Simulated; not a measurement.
# I3Sn3Ho3, PBE +U: a self-consistent calculation at fixed positions

Program: an electronic-structure code (development build), plane waves with its own PAW datasets. The cell is a known structure type with other elements put in, at an estimated volume. It was generated, and needn't be a real material.

## Input

Lengths are in Å, energies in eV and positions fractional. Keys for the starting density, mixing and convergence are left out.

```yaml
crystal:
  lattice:
    - [2.636015, 4.565708, 0.0]
    - [-2.636015, 4.565708, 0.0]
    - [0.0, 0.0, 11.962183]
  atoms:
    - { symbol: I, position: [0.3333, 0.3334, 0.1849] }
    - { symbol: I, position: [0.3334, 0.3333, 0.8151] }
    - { symbol: Sn, position: [0.3333, 0.3334, 0.5] }
    - { symbol: Ho, position: [0.0, 0.0, 0.33333] }
    - { symbol: Ho, position: [0.0, 0.0, 0.66667] }
    - { symbol: Ho, position: [0.0, 0.0, 0.0] }
    - { symbol: I, position: [0.6667, 0.6666, 0.5] }
    - { symbol: Sn, position: [0.6667, 0.6666, 0.14605] }
    - { symbol: Sn, position: [0.6666, 0.6667, 0.85395] }
kpoints:
  mp_grid: { grid: [4, 4, 2], shift: [0.0, 0.0, 0.5] }
magnetization:
  spin_polarized: false
scf:
  occupations: { method: fermi_dirac, width: 0.0122 }
hamiltonian:
  pseudopotentials: { kind: paw }
  xc: pbe
  hubbard:
    projectors: all-electron-ortho-atomic
    sites: [{ species: Ho, l: f, u_eff: 4.71 }]
basis:
  ecutwfc: 420
```

## Result

- Free energy: -74556.9021 eV per cell, -8284.1002 eV per atom (its zero depends on the PAW datasets)
- Energy extrapolated to zero smearing: -74556.8936 eV per cell
- Valence electrons: 156
- k-points at the start of the run: 16
- Spin: not polarised

Electrons near each atom are the smooth valence density's integral over a sphere (radii in Å: I 1.40, Sn 1.40, Ho 1.40). The spheres may overlap, only waves up to 11 Å⁻¹ are summed, and the values aren't ionic charges.

| Atom | Electrons |
|---|---|
| I 1 | 15.09 |
| I 2 | 15.09 |
| Sn 3 | 12.24 |
| Ho 4 | 18.83 |
| Ho 5 | 18.83 |
| Ho 6 | 18.83 |
| I 7 | 15.07 |
| Sn 8 | 12.21 |
| Sn 9 | 12.21 |

Eigenvalues of the Hubbard occupation matrices (for one spin):

- Ho 4 4f: 0.00 0.41 1.00 1.00 1.00 1.00 1.00
- Ho 5 4f: 0.00 0.41 1.00 1.00 1.00 1.00 1.00
- Ho 6 4f: 0.00 0.40 1.00 1.00 1.00 1.00 1.00

Long-wave Fourier components of the smooth valence density, as its integral over the cell times exp(-iG·r), in electrons:

| h k l | d, Å | Re | Im |
|---|---|---|---|
| 0 0 1 | 11.962 | -0.45 | 0.00 |
| 0 0 2 | 5.981 | 0.37 | 0.00 |
| 0 1 0 | 4.566 | 14.4 | -2.18 |
| 1 0 0 | 4.566 | 14.4 | -2.19 |
| 1 1 0 | 4.566 | 14.4 | 2.15 |
| 0 1 1 | 4.266 | 0.20 | 0.16 |
| 0 1 -1 | 4.266 | 0.20 | 0.14 |
| 1 0 1 | 4.266 | 0.19 | 0.13 |
| 1 0 -1 | 4.266 | 0.19 | 0.15 |
| 1 1 1 | 4.266 | 0.20 | -0.15 |
| 1 1 -1 | 4.266 | 0.20 | -0.15 |
| 0 0 3 | 3.987 | -16.6 | 0.00 |
| 0 1 2 | 3.629 | -0.11 | 11.4 |
| 0 1 -2 | 3.629 | -0.12 | 11.4 |

This state isn't known to be the ground state.
